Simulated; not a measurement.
# Ge5Ag10S20Ba5, r2SCAN: a self-consistent calculation at fixed positions

Program: an electronic-structure code (development build), plane waves with its own PAW datasets. The cell is a slab in vacuum. It was generated, and needn't be a real material.

## Input

Lengths are in Å, energies in eV and positions fractional. Keys for the starting density, mixing and convergence are left out.

```yaml
crystal:
  lattice:
    - [6.443547, 0.0, 0.0]
    - [-2.601866, 5.810675, 0.0]
    - [0.0, 0.0, 38.416959]
  atoms:
    - { symbol: Ge, position: [0.441775, 0.563167, 0.019509] }
    - { symbol: Ge, position: [0.025775, 0.005691, 0.155157] }
    - { symbol: Ge, position: [0.632264, 0.458779, 0.292317] }
    - { symbol: Ge, position: [0.227516, 0.904707, 0.430383] }
    - { symbol: Ge, position: [0.81341, 0.345133, 0.565439] }
    - { symbol: Ag, position: [0.086938, 0.922188, 0.054536] }
    - { symbol: Ag, position: [0.680811, 0.365982, 0.190693] }
    - { symbol: Ag, position: [0.27775, 0.821545, 0.327872] }
    - { symbol: Ag, position: [0.877416, 0.263356, 0.461782] }
    - { symbol: Ag, position: [0.472219, 0.711137, 0.599553] }
    - { symbol: Ag, position: [0.390074, 0.647947, 0.121423] }
    - { symbol: Ag, position: [0.986442, 0.101221, 0.258332] }
    - { symbol: Ag, position: [0.579756, 0.540187, 0.394449] }
    - { symbol: Ag, position: [0.172419, 0.976774, 0.532813] }
    - { symbol: Ag, position: [0.757484, 0.425122, 0.667227] }
    - { symbol: S, position: [0.465641, 0.914665, 0.023921] }
    - { symbol: S, position: [0.056209, 0.369788, 0.159848] }
    - { symbol: S, position: [0.648174, 0.814793, 0.296539] }
    - { symbol: S, position: [0.236996, 0.257774, 0.43398] }
    - { symbol: S, position: [0.834692, 0.700699, 0.569244] }
    - { symbol: S, position: [0.802774, 0.58323, 0.014343] }
    - { symbol: S, position: [0.391435, 0.016285, 0.151998] }
    - { symbol: S, position: [0.984487, 0.475372, 0.289413] }
    - { symbol: S, position: [0.580389, 0.921039, 0.426073] }
    - { symbol: S, position: [0.172534, 0.370804, 0.559966] }
    - { symbol: S, position: [0.820559, 0.815306, 0.108515] }
    - { symbol: S, position: [0.429802, 0.265171, 0.246134] }
    - { symbol: S, position: [0.020976, 0.718585, 0.381672] }
    - { symbol: S, position: [0.620307, 0.15759, 0.518481] }
    - { symbol: S, position: [0.200711, 0.602177, 0.655135] }
    - { symbol: S, position: [0.267172, 0.368229, 0.067445] }
    - { symbol: S, position: [0.865115, 0.823239, 0.203438] }
    - { symbol: S, position: [0.452619, 0.271325, 0.3391] }
    - { symbol: S, position: [0.057275, 0.717062, 0.477407] }
    - { symbol: S, position: [0.636005, 0.159608, 0.613135] }
    - { symbol: Ba, position: [0.745596, 0.287365, 0.087051] }
    - { symbol: Ba, position: [0.33213, 0.729919, 0.223785] }
    - { symbol: Ba, position: [0.928256, 0.17165, 0.360993] }
    - { symbol: Ba, position: [0.52261, 0.635935, 0.497125] }
    - { symbol: Ba, position: [0.112325, 0.0661, 0.635802] }
kpoints:
  mp_grid: { grid: [3, 3, 1], shift: [0.5, 0.5, 0.0] }
magnetization:
  spin_polarized: false
scf:
  occupations: { method: gaussian, width: 0.0267 }
  lower_state_search: "off"
hamiltonian:
  pseudopotentials: { kind: paw }
  xc: r2scan
basis:
  ecutwfc: 500
```

## Result

- Free energy: -145524.4888 eV per cell, -3638.1122 eV per atom (its zero depends on the PAW datasets)
- Energy extrapolated to zero smearing: -145524.4888 eV per cell
- Valence electrons: 430
- k-points at the start of the run: 5
- Spin: not polarised

Electrons near each atom are the smooth valence density's integral over a sphere (radii in Å: Ge 1.40, Ag 1.40, S 1.32, Ba 1.40). The spheres may overlap, only waves up to 11 Å⁻¹ are summed, and the values aren't ionic charges.

| Atom | Electrons |
|---|---|
| Ge 1 | 13.02 |
| Ge 2 | 13.21 |
| Ge 3 | 13.34 |
| Ge 4 | 13.28 |
| Ge 5 | 13.30 |
| Ag 6 | 17.92 |
| Ag 7 | 17.94 |
| Ag 8 | 17.96 |
| Ag 9 | 17.96 |
| Ag 10 | 17.93 |
| Ag 11 | 17.97 |
| Ag 12 | 17.95 |
| Ag 13 | 17.94 |
| Ag 14 | 17.95 |
| Ag 15 | 17.86 |
| S 16 | 5.26 |
| S 17 | 5.35 |
| S 18 | 5.37 |
| S 19 | 5.39 |
| S 20 | 5.40 |
| S 21 | 5.20 |
| S 22 | 5.33 |
| S 23 | 5.38 |
| S 24 | 5.38 |
| S 25 | 5.34 |
| S 26 | 5.37 |
| S 27 | 5.38 |
| S 28 | 5.35 |
| S 29 | 5.37 |
| S 30 | 5.20 |
| S 31 | 5.35 |
| S 32 | 5.38 |
| S 33 | 5.40 |
| S 34 | 5.40 |
| S 35 | 5.37 |
| Ba 36 | 7.30 |
| Ba 37 | 7.31 |
| Ba 38 | 7.30 |
| Ba 39 | 7.31 |
| Ba 40 | 7.28 |

Long-wave Fourier components of the smooth valence density, as its integral over the cell times exp(-iG·r), in electrons:

| h k l | d, Å | Re | Im |
|---|---|---|---|
| 0 0 1 | 38.417 | -90.0 | -141 |
| 0 0 2 | 19.209 | 38.7 | -81.2 |
| 0 0 3 | 12.806 | 9.83 | -1.48 |
| 0 0 4 | 9.604 | -21.9 | -27.7 |
| 0 0 5 | 7.683 | 13.1 | -30.1 |
| 0 0 6 | 6.403 | 6.12 | 1.19 |
| 1 0 0 | 5.881 | -2.15 | 1.88 |
| 1 0 1 | 5.813 | -15.1 | -12.9 |
| 1 0 -1 | 5.813 | 4.93 | -11.4 |
| 0 1 0 | 5.811 | -14.0 | 10.2 |
| 0 1 1 | 5.745 | 5.14 | 2.18 |
| 0 1 -1 | 5.745 | -2.83 | 28.7 |
| 1 0 2 | 5.623 | 6.96 | -27.6 |
| 1 0 -2 | 5.623 | -8.05 | -16.2 |

This state isn't known to be the ground state.
